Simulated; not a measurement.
# S8PbMo6, a composed functional: a self-consistent calculation at fixed positions

Program: an electronic-structure code (development build), plane waves with its own PAW datasets. The cell is a slab in vacuum. It was generated, and needn't be a real material.

## Input

Lengths are in Å, energies in eV and positions fractional. Keys for the starting density, mixing and convergence are left out.

```yaml
crystal:
  lattice:
    - [6.2378, 0.0, 0.0]
    - [0.121194, -6.581973, 0.0]
    - [0.0, 0.0, 17.232106]
  atoms:
    - { symbol: S, position: [0.235645, 0.237181, 0.281806] }
    - { symbol: S, position: [0.757038, 0.750404, 0.098475] }
    - { symbol: S, position: [0.757169, 0.127155, 0.330344] }
    - { symbol: S, position: [0.11941, 0.383495, 0.090007] }
    - { symbol: S, position: [0.378565, 0.749359, 0.232566] }
    - { symbol: S, position: [0.260723, 0.87158, 0.045807] }
    - { symbol: S, position: [0.890075, 0.620694, 0.283328] }
    - { symbol: S, position: [0.606418, 0.27431, 0.14156] }
    - { symbol: Pb, position: [0.001369, 0.00793, 0.187631] }
    - { symbol: Mo, position: [0.56387, 0.40434, 0.277065] }
    - { symbol: Mo, position: [0.411127, 0.220843, 0.02619] }
    - { symbol: Mo, position: [0.2197, 0.562055, 0.342183] }
    - { symbol: Mo, position: [0.433356, 0.580063, 0.105228] }
    - { symbol: Mo, position: [0.569595, 0.775824, 0.355478] }
    - { symbol: Mo, position: [0.75434, 0.440951, 0.030803] }
kpoints:
  mp_grid: { grid: [3, 3, 1], shift: [0.5, 0.0, 0.0] }
magnetization:
  spin_polarized: false
scf:
  occupations: { method: fermi_dirac }
  lower_state_search: "off"
hamiltonian:
  pseudopotentials: { kind: paw }
  xc: { exchange: { slater: 0.61, rpw86: 0.39 }, correlation: lda }
basis:
  ecutwfc: 420
```

## Result

- Free energy: -48468.8671 eV per cell, -3231.2578 eV per atom (its zero depends on the PAW datasets)
- Energy extrapolated to zero smearing: -48468.6535 eV per cell
- Valence electrons: 146
- k-points at the start of the run: 5
- Spin: not polarised

Electrons near each atom are the smooth valence density's integral over a sphere (radii in Å: S 1.32, Pb 1.40, Mo 1.40). The spheres may overlap, only waves up to 11 Å⁻¹ are summed, and the values aren't ionic charges.

| Atom | Electrons |
|---|---|
| S 1 | 5.45 |
| S 2 | 5.46 |
| S 3 | 5.31 |
| S 4 | 5.49 |
| S 5 | 5.47 |
| S 6 | 5.31 |
| S 7 | 5.45 |
| S 8 | 5.65 |
| Pb 9 | 11.91 |
| Mo 10 | 12.79 |
| Mo 11 | 12.67 |
| Mo 12 | 12.74 |
| Mo 13 | 13.00 |
| Mo 14 | 12.49 |
| Mo 15 | 12.75 |

Long-wave Fourier components of the smooth valence density, as its integral over the cell times exp(-iG·r), in electrons:

| h k l | d, Å | Re | Im |
|---|---|---|---|
| 0 0 1 | 17.232 | 39.2 | -96.8 |
| 0 0 2 | 8.616 | -12.9 | -12.5 |
| 0 1 0 | 6.582 | -27.9 | -1.12 |
| 1 0 0 | 6.237 | -28.2 | -1.95 |
| 0 1 1 | 6.149 | -2.12 | 0.89 |
| 0 1 -1 | 6.149 | -12.5 | -32.1 |
| 1 0 1 | 5.864 | -9.09 | 14.9 |
| 1 0 -1 | 5.864 | -5.59 | -14.9 |
| 0 0 3 | 5.744 | 38.5 | -17.3 |
| 0 1 2 | 5.230 | -12.6 | -10.5 |
| 0 1 -2 | 5.230 | 6.43 | -6.14 |
| 1 0 2 | 5.052 | -6.54 | -2.64 |
| 1 0 -2 | 5.052 | -5.90 | 4.03 |
| 1 1 0 | 4.569 | 19.4 | -0.48 |

This state isn't known to be the ground state.
